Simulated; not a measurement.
# OsCs2I6, PBEsol: a self-consistent calculation at fixed positions

Program: an electronic-structure code (development build), plane waves with its own PAW datasets. The cell is a known structure type with other elements put in, at an estimated volume. It was generated, and needn't be a real material.

## Input

Lengths are in Å, energies in eV and positions fractional. Keys for the starting density, mixing and convergence are left out.

```yaml
crystal:
  lattice:
    - [0.0, 5.72760273, 5.72760273]
    - [5.72760273, 0.0, 5.72760273]
    - [5.72760273, 5.72760273, 0.0]
  atoms:
    - { symbol: Os, position: [0.0, 0.0, 0.0] }
    - { symbol: Cs, position: [0.25, 0.25, 0.25] }
    - { symbol: Cs, position: [0.75, 0.75, 0.75] }
    - { symbol: I, position: [0.76201, 0.23799, 0.23799] }
    - { symbol: I, position: [0.23799, 0.76201, 0.23799] }
    - { symbol: I, position: [0.23799, 0.76201, 0.76201] }
    - { symbol: I, position: [0.76201, 0.23799, 0.76201] }
    - { symbol: I, position: [0.23799, 0.23799, 0.76201] }
    - { symbol: I, position: [0.76201, 0.76201, 0.23799] }
kpoints:
  mp_grid: { grid: [3, 3, 3], shift: [0.0, 0.0, 0.0] }
magnetization:
  spin_polarized: false
scf:
  occupations: { method: fermi_dirac }
  lower_state_search: "off"
hamiltonian:
  pseudopotentials: { kind: paw }
  xc: pbesol
basis:
  ecutwfc: 420
```

## Result

- Free energy: -67022.0504 eV per cell, -7446.8945 eV per atom (its zero depends on the PAW datasets)
- Energy extrapolated to zero smearing: -67021.9008 eV per cell
- Valence electrons: 136
- k-points at the start of the run: 4
- Spin: not polarised

Electrons near each atom are the smooth valence density's integral over a sphere (radii in Å: Os 1.40, Cs 1.40, I 1.40). The spheres may overlap, only waves up to 11 Å⁻¹ are summed, and the values aren't ionic charges.

| Atom | Electrons |
|---|---|
| Os 1 | 14.60 |
| Cs 2 | 6.67 |
| Cs 3 | 6.67 |
| I 4 | 15.08 |
| I 5 | 15.08 |
| I 6 | 15.08 |
| I 7 | 15.08 |
| I 8 | 15.08 |
| I 9 | 15.08 |

Long-wave Fourier components of the smooth valence density, as its integral over the cell times exp(-iG·r), in electrons:

| h k l | d, Å | Re | Im |
|---|---|---|---|
| 1 1 1 | 6.614 | 20.8 | 0.00 |
| 0 0 1 | 6.614 | 20.8 | 0.00 |
| 0 1 0 | 6.614 | 20.8 | 0.00 |
| 1 0 0 | 6.614 | 20.8 | 0.00 |
| 0 1 1 | 5.728 | 29.9 | 0.00 |
| 1 0 1 | 5.728 | 29.9 | 0.00 |
| 1 1 0 | 5.728 | 29.9 | 0.00 |
| 0 1 -1 | 4.050 | -3.70 | 0.00 |
| 1 0 -1 | 4.050 | -3.70 | 0.00 |
| 1 1 2 | 4.050 | -3.70 | 0.00 |
| 1 2 1 | 4.050 | -3.70 | 0.00 |
| 1 -1 0 | 4.050 | -3.70 | 0.00 |
| 2 1 1 | 4.050 | -3.70 | 0.00 |
| 0 2 1 | 3.454 | 8.59 | 0.00 |

This state isn't known to be the ground state.
